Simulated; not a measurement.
# O12Ba4Y2Ru2, r2SCAN: a self-consistent calculation at fixed positions

Program: an electronic-structure code (development build), plane waves with its own PAW datasets. The cell is a slab in vacuum. It was generated, and needn't be a real material.

## Input

Lengths are in Å, energies in eV and positions fractional. Keys for the starting density, mixing and convergence are left out.

```yaml
crystal:
  lattice:
    - [5.922828, 0.0, 0.0]
    - [2.901754, -5.171277, 0.0]
    - [0.0, 0.0, 24.72294737]
  atoms:
    - { symbol: O, position: [0.136205, 0.121761, 0.37760417] }
    - { symbol: O, position: [0.813475, 0.814054, 0.56708332] }
    - { symbol: O, position: [0.601872, 0.160769, 0.37693134] }
    - { symbol: O, position: [0.273339, 0.825704, 0.57303957] }
    - { symbol: O, position: [0.441632, 0.462041, 0.47012542] }
    - { symbol: O, position: [0.112795, 0.14115, 0.66698455] }
    - { symbol: O, position: [0.982739, 0.46749, 0.4716077] }
    - { symbol: O, position: [0.677036, 0.114651, 0.66793908] }
    - { symbol: O, position: [0.438834, 0.966558, 0.46843358] }
    - { symbol: O, position: [0.112867, 0.672645, 0.66668589] }
    - { symbol: O, position: [0.156981, 0.62088, 0.3799451] }
    - { symbol: O, position: [0.793945, 0.306167, 0.57456342] }
    - { symbol: Ba, position: [0.618247, 0.639609, 0.38090811] }
    - { symbol: Ba, position: [0.275216, 0.30923, 0.57125184] }
    - { symbol: Ba, position: [0.942736, 0.969967, 0.47771582] }
    - { symbol: Ba, position: [0.63961, 0.659821, 0.67191585] }
    - { symbol: "Y", position: [0.945384, 0.970215, 0.32808415] }
    - { symbol: "Y", position: [0.607633, 0.674613, 0.52161728] }
    - { symbol: Ru, position: [0.279878, 0.307985, 0.42384825] }
    - { symbol: Ru, position: [0.990496, 0.988084, 0.6233546] }
kpoints:
  mp_grid: { grid: [4, 4, 1], shift: [0.0, 0.5, 0.0] }
magnetization:
  spin_polarized: false
scf:
  occupations: { method: fermi_dirac }
hamiltonian:
  pseudopotentials: { kind: paw }
  xc: r2scan
basis:
  ecutwfc: 500
```

## Result

- Free energy: -50195.2290 eV per cell, -2509.7615 eV per atom (its zero depends on the PAW datasets)
- Energy extrapolated to zero smearing: -50194.9431 eV per cell
- Valence electrons: 166
- k-points at the start of the run: 8
- Spin: not polarised

Electrons near each atom are the smooth valence density's integral over a sphere (radii in Å: O 0.95, Ba 1.40, Y 1.40, Ru 1.40). The spheres may overlap, only waves up to 11 Å⁻¹ are summed, and the values aren't ionic charges.

| Atom | Electrons |
|---|---|
| O 1 | 5.67 |
| O 2 | 5.69 |
| O 3 | 5.67 |
| O 4 | 5.74 |
| O 5 | 5.67 |
| O 6 | 5.66 |
| O 7 | 5.69 |
| O 8 | 5.55 |
| O 9 | 5.74 |
| O 10 | 5.55 |
| O 11 | 5.68 |
| O 12 | 5.64 |
| Ba 13 | 7.35 |
| Ba 14 | 7.34 |
| Ba 15 | 7.37 |
| Ba 16 | 7.28 |
| Y 17 | 9.02 |
| Y 18 | 9.39 |
| Ru 19 | 15.57 |
| Ru 20 | 15.84 |

Long-wave Fourier components of the smooth valence density, as its integral over the cell times exp(-iG·r), in electrons:

| h k l | d, Å | Re | Im |
|---|---|---|---|
| 0 0 1 | 24.723 | -127 | 8.22 |
| 0 0 2 | 12.361 | 43.2 | -5.11 |
| 0 0 3 | 8.241 | 23.3 | -7.55 |
| 0 0 4 | 6.181 | -36.7 | 16.0 |
| 0 1 0 | 5.171 | 14.2 | -1.25 |
| 1 0 0 | 5.165 | 14.1 | -5.34 |
| 1 1 0 | 5.114 | 7.99 | 5.57 |
| 0 1 1 | 5.062 | -13.8 | 7.97 |
| 0 1 -1 | 5.062 | 0.95 | -4.07 |
| 1 0 1 | 5.056 | -14.2 | 13.3 |
| 1 0 -1 | 5.056 | 1.18 | -0.46 |
| 1 1 1 | 5.008 | 4.91 | 5.06 |
| 1 1 -1 | 5.008 | -8.04 | -10.9 |
| 0 0 5 | 4.945 | 12.9 | -10.5 |

This state isn't known to be the ground state.
